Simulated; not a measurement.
# CsP3Zn4As, CAM-B3LYP: a self-consistent calculation at fixed positions

Program: an electronic-structure code (development build), plane waves with its own PAW datasets. The cell is a crystal's, with a point defect. It was generated, and needn't be a real material.

## Input

Lengths are in Å, energies in eV and positions fractional. Keys for the starting density, mixing and convergence are left out.

```yaml
crystal:
  lattice:
    - [4.132244, -0.071954, -0.097305]
    - [-0.071954, 4.044731, -0.127118]
    - [-0.246105, -0.321508, 10.615517]
  atoms:
    - { symbol: Cs, position: [0.012885, 0.008534, 0.496303] }
    - { symbol: P, position: [0.475307, 0.478218, 0.287652] }
    - { symbol: P, position: [0.534741, 0.49109, 0.714575] }
    - { symbol: P, position: [0.99848, 0.001432, 0.997558] }
    - { symbol: Zn, position: [0.971516, 0.47763, 0.16603] }
    - { symbol: Zn, position: [0.420694, 0.992977, 0.162351] }
    - { symbol: Zn, position: [0.968559, 0.464826, 0.859441] }
    - { symbol: Zn, position: [0.482597, 0.950698, 0.834196] }
    - { symbol: As, position: [0.43493, 0.337051, 0.998989] }
kpoints:
  mp_grid: { grid: [3, 3, 1], shift: [0, 0, 0] }
magnetization:
  spin_polarized: false
scf:
  occupations: { method: fermi_dirac, width: 0.0156 }
hamiltonian:
  pseudopotentials: { kind: paw }
  xc: cam_b3lyp
basis:
  ecutwfc: 420
```

## Result

The hybrid ran on the mesh above. Its free energy and density were then corrected to a 4×5×2 mesh, by adding the change that a BLYP run showed between the two meshes.

- Free energy: -26155.4360 eV per cell, -2906.1596 eV per atom (its zero depends on the PAW datasets)
- Valence electrons: 87
- k-points at the start of the run: 5
- Spin: not polarised

Electrons near each atom are the smooth valence density's integral over a sphere (radii in Å: Cs 1.40, P 1.39, Zn 1.40, As 1.40). The spheres may overlap, only waves up to 11 Å⁻¹ are summed, and the values aren't ionic charges.

| Atom | Electrons |
|---|---|
| Cs 1 | 6.69 |
| P 2 | 4.63 |
| P 3 | 4.63 |
| P 4 | 4.92 |
| Zn 5 | 11.34 |
| Zn 6 | 11.63 |
| Zn 7 | 11.48 |
| Zn 8 | 11.63 |
| As 9 | 14.64 |

Long-wave Fourier components of the smooth valence density, as its integral over the cell times exp(-iG·r), in electrons:

| h k l | d, Å | Re | Im |
|---|---|---|---|
| 0 0 1 | 10.591 | 33.8 | -0.90 |
| 0 0 2 | 5.295 | -1.11 | 1.58 |
| 1 0 0 | 4.127 | -8.45 | -6.98 |
| 0 1 0 | 4.037 | -4.68 | -11.1 |
| 1 0 -1 | 3.910 | -5.65 | -3.09 |
| 0 1 -1 | 3.854 | -5.60 | -10.5 |
| 1 0 1 | 3.784 | -13.4 | -7.14 |
| 0 1 1 | 3.696 | -9.10 | -9.25 |
| 0 0 3 | 3.530 | -22.7 | 3.59 |
| 1 0 -2 | 3.334 | 4.62 | -3.63 |
| 0 1 -2 | 3.312 | 3.05 | -8.23 |
| 1 0 2 | 3.181 | -1.56 | -3.11 |
| 0 1 2 | 3.117 | 0.33 | -10.5 |
| 1 -1 0 | 2.941 | -16.1 | -8.41 |

This state isn't known to be the ground state.
